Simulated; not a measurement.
# SnHgK2Se4, RPBE: a self-consistent calculation at fixed positions

Program: an electronic-structure code (development build), plane waves with its own PAW datasets. The cell is a known structure type with other elements put in, at an estimated volume, with no exact symmetry. It was generated, and needn't be a real material.

## Input

Lengths are in Å, energies in eV and positions fractional. Keys for the starting density, mixing and convergence are left out.

```yaml
crystal:
  lattice:
    - [-4.09833849, 3.95134801, 3.37611303]
    - [4.09015754, -3.93150477, 3.34357856]
    - [3.94083956, 3.77400584, -3.35307591]
  atoms:
    - { symbol: Sn, position: [0.506397, 0.512889, 0.010772] }
    - { symbol: Hg, position: [0.000642, 0.986538, 0.993537] }
    - { symbol: K, position: [0.493495, 0.005877, 0.507948] }
    - { symbol: K, position: [0.006518, 0.509738, 0.505335] }
    - { symbol: Se, position: [0.568681, 0.558555, 0.656347] }
    - { symbol: Se, position: [0.430405, 0.084773, 0.998091] }
    - { symbol: Se, position: [0.902927, 0.905813, 0.344262] }
    - { symbol: Se, position: [0.110338, 0.442925, 0.001828] }
kpoints:
  mp_grid: { grid: [4, 4, 4], shift: [0.5, 0.0, 0.5] }
magnetization:
  spin_polarized: true
scf:
  occupations: { method: cold, width: 0.2058 }
hamiltonian:
  pseudopotentials: { kind: paw }
  xc: rpbe
basis:
  ecutwfc: 420
```

## Result

- Free energy: -44849.9559 eV per cell, -5606.2445 eV per atom (its zero depends on the PAW datasets)
- Energy extrapolated to zero smearing: -44849.9559 eV per cell
- Valence electrons: 116
- k-points at the start of the run: 32
- Spin: collinear, with every site's spin moment under 0.01 μB

Electrons near each atom are the smooth valence density's integral over a sphere (radii in Å: Sn 1.40, Hg 1.40, K 1.40, Se 1.40). The spheres may overlap, only waves up to 11 Å⁻¹ are summed, and the values aren't ionic charges.

| Atom | Electrons |
|---|---|
| Sn 1 | 12.49 |
| Hg 2 | 18.69 |
| K 3 | 7.85 |
| K 4 | 7.85 |
| Se 5 | 15.15 |
| Se 6 | 15.09 |
| Se 7 | 15.18 |
| Se 8 | 15.14 |

Long-wave Fourier components of the smooth valence density, as its integral over the cell times exp(-iG·r), in electrons:

| h k l | d, Å | Re | Im |
|---|---|---|---|
| 1 -1 0 | 5.679 | 27.5 | -1.81 |
| 0 0 1 | 5.456 | 26.6 | 0.57 |
| 1 0 -1 | 5.158 | 2.56 | -2.59 |
| 0 1 0 | 5.147 | 3.11 | 3.30 |
| 1 0 0 | 5.083 | 2.46 | -1.20 |
| 0 1 -1 | 5.054 | 2.98 | 1.61 |
| 1 -1 -1 | 4.013 | 8.42 | 1.13 |
| 1 -1 1 | 3.860 | 10.5 | -0.02 |
| 1 1 -1 | 3.360 | -12.4 | 0.23 |
| 2 -1 -1 | 3.194 | 7.81 | 28.5 |
| 1 -2 0 | 3.181 | 4.22 | -35.6 |
| 2 -1 0 | 3.136 | 7.47 | 33.6 |
| 1 -2 1 | 3.120 | 3.86 | -35.7 |
| 0 1 1 | 3.108 | 6.14 | -28.7 |

This state isn't known to be the ground state.
